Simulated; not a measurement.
# Ag2Y2, a composed functional: a self-consistent calculation at fixed positions

Program: an electronic-structure code (development build), plane waves with its own PAW datasets. The cell is strained, with displaced atoms. It was generated, and needn't be a real material.

## Input

Lengths are in Å, energies in eV and positions fractional. Keys for the starting density, mixing and convergence are left out.

```yaml
crystal:
  lattice:
    - [7.145238, 0.120857, 0.111198]
    - [0.060428, 3.505472, -0.092734]
    - [0.055599, -0.092734, 3.493719]
  atoms:
    - { symbol: Ag, position: [0.987168, 0.954741, 0.039536] }
    - { symbol: Ag, position: [0.47481, 0.984677, 0.978222] }
    - { symbol: "Y", position: [0.242831, 0.51202, 0.483815] }
    - { symbol: "Y", position: [0.724046, 0.531279, 0.383368] }
kpoints:
  mp_grid: { grid: [2, 3, 3], shift: [0, 0, 0] }
magnetization:
  spin_polarized: false
scf:
  occupations: { method: fermi_dirac }
hamiltonian:
  pseudopotentials: { kind: paw }
  xc: { preset: r2scan0, exx: 0.109 }
basis:
  ecutwfc: 500
```

## Result

The hybrid ran on the mesh above. Its free energy and density were then corrected to a 3×5×5 mesh, by adding the change that an r2SCAN run showed between the two meshes.

- Free energy: -22926.9929 eV per cell, -5731.7482 eV per atom (its zero depends on the PAW datasets)
- Valence electrons: 60
- k-points at the start of the run: 10
- Spin: not polarised

Electrons near each atom are the smooth valence density's integral over a sphere (radii in Å: Ag 1.40, Y 1.40). The spheres may overlap, only waves up to 11 Å⁻¹ are summed, and the values aren't ionic charges.

| Atom | Electrons |
|---|---|
| Ag 1 | 18.27 |
| Ag 2 | 18.33 |
| Y 3 | 8.89 |
| Y 4 | 8.90 |

Long-wave Fourier components of the smooth valence density, as the integral over the cell of the density times exp(-iG·r), in electrons:

| h k l | d, Å | Re | Im |
|---|---|---|---|
| 1 0 0 | 7.139 | -0.93 | -1.47 |
| 2 0 0 | 3.570 | 15.4 | 4.14 |
| 0 1 0 | 3.500 | 15.3 | 6.97 |
| 0 0 1 | 3.489 | 16.8 | -6.26 |
| 1 1 0 | 3.188 | -0.46 | 1.42 |
| 1 0 1 | 3.176 | 3.85 | -4.04 |
| 1 -1 0 | 3.100 | 1.00 | -3.09 |
| 1 0 -1 | 3.095 | -3.26 | 4.75 |
| 2 1 0 | 2.545 | 28.3 | 9.74 |
| 0 1 -1 | 2.540 | 27.0 | 1.03 |
| 2 0 1 | 2.537 | 26.9 | 8.30 |
| 2 -1 0 | 2.456 | 28.3 | 3.68 |
| 2 0 -1 | 2.455 | 27.8 | 4.49 |
| 0 1 1 | 2.407 | 27.7 | 4.88 |

This state isn't known to be the ground state.
